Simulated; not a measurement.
# S2CuMn, LDA with spin-orbit coupling: a self-consistent calculation at fixed positions

Program: an electronic-structure code (development build), plane waves with its own PAW datasets. The cell is a known structure type with other elements put in, then strained and with its atoms displaced. It was generated, and needn't be a real material.

## Input

Lengths are in Å, energies in eV and positions fractional. Keys for the starting density, mixing and convergence are left out.

```yaml
crystal:
  lattice:
    - [1.871431, 3.156719, 0.074001]
    - [-1.725366, 3.072389, 0.108686]
    - [-0.056655, 0.172283, 6.139795]
  atoms:
    - { symbol: S, position: [0.350446, 0.315826, 0.768291] }
    - { symbol: S, position: [0.684146, 0.691834, 0.23817] }
    - { symbol: Cu, position: [0.345589, 0.340752, 0.402212], spin: 1, spin_axis: [0.50986, 0.86002, 0.02016] }
    - { symbol: Mn, position: [0.004187, 0.000155, 0.001675], spin: 4.5, spin_axis: [0.50986, 0.86002, 0.02016] }
kpoints:
  mp_grid: { grid: [6, 6, 3], shift: [0.5, 0.5, 0.0] }
magnetization:
  noncollinear: true
  spin_orbit: true
scf:
  occupations: { method: fermi_dirac, width: 0.0936 }
hamiltonian:
  pseudopotentials: { kind: paw_fr }
  xc: lda
basis:
  ecutwfc: 420
```

## Result

- Free energy: -12137.5047 eV per cell, -3034.3762 eV per atom (its zero depends on the PAW datasets)
- Energy extrapolated to zero smearing: -12137.4770 eV per cell
- Valence electrons: 46
- k-points at the start of the run: 108
- Spin: spinor wavefunctions
- Total spin moment of the cell: about (2.9, 1.5, 2.2) μB

Electrons near each atom are the smooth valence density's integral over a sphere (radii in Å: S 1.32, Cu 1.40, Mn 1.40). The spheres may overlap, only waves up to 11 Å⁻¹ are summed, and the values aren't ionic charges. The spin moments are the program's own, under a smooth weight round each atom that overlaps its neighbours', so an atom can show some of a neighbour's spin and they needn't add up to the total.

| Atom | Electrons | Spin moment (x, y, z), μB |
|---|---|---|
| S 1 | 5.30 | 0.03, 0.01, 0.02 |
| S 2 | 5.50 | 0.06, 0.03, 0.05 |
| Cu 3 | 18.80 | 0.02, 0.01, 0.01 |
| Mn 4 | 14.20 | 2.57, 1.33, 1.97 |

Long-wave Fourier components of the smooth valence density, as its integral over the cell times exp(-iG·r), in electrons:

| h k l | d, Å | Re | Im |
|---|---|---|---|
| 0 0 1 | 6.131 | -0.04 | -10.3 |
| 1 0 0 | 3.177 | -0.60 | -12.2 |
| 1 1 0 | 3.108 | 1.40 | 13.8 |
| 0 0 2 | 3.066 | 10.1 | 13.8 |
| 0 1 0 | 3.049 | 0.49 | -12.3 |
| 1 1 1 | 2.840 | 18.1 | -7.21 |
| 1 0 1 | 2.834 | 13.5 | 13.3 |
| 1 0 -1 | 2.808 | 18.9 | 5.10 |
| 0 1 1 | 2.781 | 13.2 | 13.7 |
| 1 1 -1 | 2.710 | 9.75 | -14.0 |
| 0 1 -1 | 2.681 | 18.4 | 5.28 |
| 1 1 2 | 2.249 | -2.88 | -1.31 |
| 1 0 2 | 2.219 | 17.1 | -10.6 |
| 0 1 2 | 2.213 | 17.1 | -9.97 |

This state isn't known to be the ground state.
